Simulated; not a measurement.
# B6Th, a composed functional: a self-consistent calculation at fixed positions

Program: an electronic-structure code (development build), plane waves with its own PAW datasets. The cell is strained, with displaced atoms. It was generated, and needn't be a real material.

## Input

Lengths are in Å, energies in eV and positions fractional. Keys for the starting density, mixing and convergence are left out.

```yaml
crystal:
  lattice:
    - [4.211037, -0.008709, 0.017475]
    - [-0.008709, 4.109489, 0.01774]
    - [0.017475, 0.01774, 4.098222]
  atoms:
    - { symbol: B, position: [0.185553, 0.482023, 0.525368] }
    - { symbol: B, position: [0.501607, 0.18419, 0.504346] }
    - { symbol: B, position: [0.798023, 0.526259, 0.479829] }
    - { symbol: B, position: [0.499969, 0.823052, 0.51331] }
    - { symbol: B, position: [0.51045, 0.487579, 0.161232] }
    - { symbol: B, position: [0.508855, 0.493263, 0.772539] }
    - { symbol: Th, position: [0.011311, 0.987389, 0.996901] }
kpoints:
  mp_grid: { grid: [4, 5, 5], shift: [0.5, 0.5, 0.5] }
magnetization:
  spin_polarized: false
scf:
  occupations: { method: gaussian, width: 0.1087 }
  lower_state_search: "off"
hamiltonian:
  pseudopotentials: { kind: paw }
  xc: { exchange: { pbe: 0.28, rpbe: 0.72 }, correlation: pbe }
basis:
  ecutwfc: 420
```

## Result

- Free energy: -14189.3048 eV per cell, -2027.0435 eV per atom (its zero depends on the PAW datasets)
- Energy extrapolated to zero smearing: -14189.2996 eV per cell
- Valence electrons: 30
- k-points at the start of the run: 50
- Spin: not polarised

Electrons near each atom are the smooth valence density's integral over a sphere (radii in Å: B 1.15, Th 1.40). The spheres may overlap, only waves up to 11 Å⁻¹ are summed, and the values aren't ionic charges.

| Atom | Electrons |
|---|---|
| B 1 | 3.39 |
| B 2 | 3.69 |
| B 3 | 3.56 |
| B 4 | 3.62 |
| B 5 | 3.31 |
| B 6 | 3.87 |
| Th 7 | 8.53 |

Long-wave Fourier components of the smooth valence density, as its integral over the cell times exp(-iG·r), in electrons:

| h k l | d, Å | Re | Im |
|---|---|---|---|
| 1 0 0 | 4.211 | -0.36 | -0.12 |
| 0 1 0 | 4.109 | -0.03 | 0.33 |
| 0 0 1 | 4.098 | -0.37 | 0.72 |
| 1 0 1 | 2.949 | 4.91 | -0.60 |
| 1 -1 0 | 2.947 | 4.55 | -1.01 |
| 1 1 0 | 2.935 | 3.84 | 0.02 |
| 1 0 -1 | 2.925 | 4.05 | 0.03 |
| 0 1 1 | 2.914 | 4.02 | 0.03 |
| 0 1 -1 | 2.889 | 4.03 | 0.34 |
| 1 1 1 | 2.400 | 4.43 | 0.21 |
| 1 -1 -1 | 2.393 | 4.38 | -0.50 |
| 1 -1 1 | 2.392 | 3.69 | -0.16 |
| 1 1 -1 | 2.373 | 4.62 | -0.15 |
| 2 0 0 | 2.105 | 3.05 | -0.49 |

This state isn't known to be the ground state.
